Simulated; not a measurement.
# ReS6HoSr2, LDA: a self-consistent calculation at fixed positions

Program: an electronic-structure code (development build), plane waves with its own PAW datasets. The cell is a known structure type with other elements put in, at an estimated volume. It was generated, and needn't be a real material.

## Input

Lengths are in Å, energies in eV and positions fractional. Keys for the starting density, mixing and convergence are left out.

```yaml
crystal:
  lattice:
    - [0.0, 4.73783858, 4.73783858]
    - [4.73783858, 0.0, 4.73783858]
    - [4.73783858, 4.73783858, 0.0]
  atoms:
    - { symbol: Re, position: [0.0, 0.0, 0.0] }
    - { symbol: S, position: [0.75, 0.25, 0.25] }
    - { symbol: S, position: [0.25, 0.75, 0.25] }
    - { symbol: S, position: [0.25, 0.75, 0.75] }
    - { symbol: S, position: [0.75, 0.25, 0.75] }
    - { symbol: S, position: [0.25, 0.25, 0.75] }
    - { symbol: S, position: [0.75, 0.75, 0.25] }
    - { symbol: Ho, position: [0.5, 0.5, 0.5] }
    - { symbol: Sr, position: [0.25, 0.25, 0.25] }
    - { symbol: Sr, position: [0.75, 0.75, 0.75] }
kpoints:
  mp_grid: { grid: [4, 4, 4], shift: [0.0, 0.0, 0.0] }
magnetization:
  spin_polarized: false
scf:
  occupations: { method: fermi_dirac, width: 0.0295 }
  lower_state_search: "off"
hamiltonian:
  pseudopotentials: { kind: paw }
  xc: lda
basis:
  ecutwfc: 420
```

## Result

- Free energy: -33823.2286 eV per cell, -3382.3229 eV per atom (its zero depends on the PAW datasets)
- Energy extrapolated to zero smearing: -33823.1960 eV per cell
- Valence electrons: 92
- k-points at the start of the run: 8
- Spin: not polarised

Electrons near each atom are the smooth valence density's integral over a sphere (radii in Å: Re 1.40, S 1.32, Ho 1.40, Sr 1.40). The spheres may overlap, only waves up to 11 Å⁻¹ are summed, and the values aren't ionic charges.

| Atom | Electrons |
|---|---|
| Re 1 | 13.81 |
| S 2 | 5.48 |
| S 3 | 5.48 |
| S 4 | 5.48 |
| S 5 | 5.48 |
| S 6 | 5.48 |
| S 7 | 5.48 |
| Ho 8 | 19.82 |
| Sr 9 | 7.93 |
| Sr 10 | 7.93 |

Long-wave Fourier components of the smooth valence density, as its integral over the cell times exp(-iG·r), in electrons:

| h k l | d, Å | Re | Im |
|---|---|---|---|
| 1 1 1 | 5.471 | -5.82 | 0.00 |
| 0 0 1 | 5.471 | -5.82 | 0.00 |
| 0 1 0 | 5.471 | -5.82 | 0.00 |
| 1 0 0 | 5.471 | -5.82 | 0.00 |
| 0 1 1 | 4.738 | 23.7 | 0.00 |
| 1 0 1 | 4.738 | 23.7 | 0.00 |
| 1 1 0 | 4.738 | 23.7 | 0.00 |
| 1 1 2 | 3.350 | 27.7 | 0.00 |
| 1 -1 0 | 3.350 | 27.7 | 0.00 |
| 0 1 -1 | 3.350 | 27.7 | 0.00 |
| 1 0 -1 | 3.350 | 27.7 | 0.00 |
| 1 2 1 | 3.350 | 27.7 | 0.00 |
| 2 1 1 | 3.350 | 27.7 | 0.00 |
| 0 2 1 | 2.857 | -5.36 | 0.00 |

This state isn't known to be the ground state.
